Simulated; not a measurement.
# Zn8Ge8, PBEsol: a self-consistent calculation at fixed positions

Program: an electronic-structure code (development build), plane waves with its own PAW datasets. The cell is a known structure type with other elements put in, then strained and with its atoms displaced. It was generated, and needn't be a real material.

## Input

Lengths are in Å, energies in eV and positions fractional. Keys for the starting density, mixing and convergence are left out.

```yaml
crystal:
  lattice:
    - [5.613558, 0.006497, 0.031193]
    - [0.008088, 7.130538, -0.005451]
    - [0.040709, -0.005714, 7.508083]
  atoms:
    - { symbol: Zn, position: [0.431751, 0.087017, 0.886726] }
    - { symbol: Zn, position: [0.006501, 0.897286, 0.374461] }
    - { symbol: Zn, position: [0.943942, 0.399011, 0.123229] }
    - { symbol: Zn, position: [0.536621, 0.629054, 0.622101] }
    - { symbol: Zn, position: [0.548923, 0.892876, 0.123271] }
    - { symbol: Zn, position: [0.945083, 0.125938, 0.633011] }
    - { symbol: Zn, position: [0.039572, 0.610652, 0.867186] }
    - { symbol: Zn, position: [0.462793, 0.390376, 0.369914] }
    - { symbol: Ge, position: [0.137633, 0.067781, 0.111959] }
    - { symbol: Ge, position: [0.3721, 0.928823, 0.622476] }
    - { symbol: Ge, position: [0.632913, 0.419639, 0.877782] }
    - { symbol: Ge, position: [0.863715, 0.567838, 0.387135] }
    - { symbol: Ge, position: [0.875305, 0.926457, 0.901835] }
    - { symbol: Ge, position: [0.651464, 0.081291, 0.418543] }
    - { symbol: Ge, position: [0.368972, 0.622987, 0.107275] }
    - { symbol: Ge, position: [0.130815, 0.421374, 0.602014] }
kpoints:
  mp_grid: { grid: [3, 3, 3], shift: [0.0, 0.5, 0.0] }
magnetization:
  spin_polarized: false
scf:
  occupations: { method: fermi_dirac }
  lower_state_search: "off"
hamiltonian:
  pseudopotentials: { kind: paw }
  xc: pbesol
basis:
  ecutwfc: 420
```

## Result

- Free energy: -60269.7895 eV per cell, -3766.8618 eV per atom (its zero depends on the PAW datasets)
- Energy extrapolated to zero smearing: -60269.6571 eV per cell
- Valence electrons: 208
- k-points at the start of the run: 14
- Spin: not polarised

Electrons near each atom are the smooth valence density's integral over a sphere (radii in Å: Zn 1.40, Ge 1.40). The spheres may overlap, only waves up to 11 Å⁻¹ are summed, and the values aren't ionic charges.

| Atom | Electrons |
|---|---|
| Zn 1 | 11.52 |
| Zn 2 | 11.40 |
| Zn 3 | 11.34 |
| Zn 4 | 11.42 |
| Zn 5 | 11.62 |
| Zn 6 | 11.48 |
| Zn 7 | 11.41 |
| Zn 8 | 11.34 |
| Ge 9 | 13.09 |
| Ge 10 | 13.04 |
| Ge 11 | 12.86 |
| Ge 12 | 13.06 |
| Ge 13 | 13.03 |
| Ge 14 | 13.11 |
| Ge 15 | 12.97 |
| Ge 16 | 13.04 |

Long-wave Fourier components of the smooth valence density, as its integral over the cell times exp(-iG·r), in electrons:

| h k l | d, Å | Re | Im |
|---|---|---|---|
| 0 0 1 | 7.508 | -0.07 | 1.94 |
| 0 1 0 | 7.130 | 3.75 | 3.13 |
| 1 0 0 | 5.613 | 1.26 | 3.83 |
| 0 1 -1 | 5.174 | 2.01 | 4.55 |
| 0 1 1 | 5.166 | 5.62 | 6.31 |
| 1 0 1 | 4.519 | 2.60 | -6.38 |
| 1 0 -1 | 4.472 | -2.43 | -3.23 |
| 1 1 0 | 4.416 | 0.66 | -5.83 |
| 1 -1 0 | 4.406 | -4.21 | 2.36 |
| 1 1 1 | 3.819 | 2.11 | -7.04 |
| 1 -1 1 | 3.816 | -2.06 | -8.41 |
| 1 1 -1 | 3.793 | -0.30 | -3.88 |
| 1 -1 -1 | 3.784 | -0.46 | -2.19 |
| 0 0 2 | 3.754 | 18.4 | -1.57 |

This state isn't known to be the ground state.
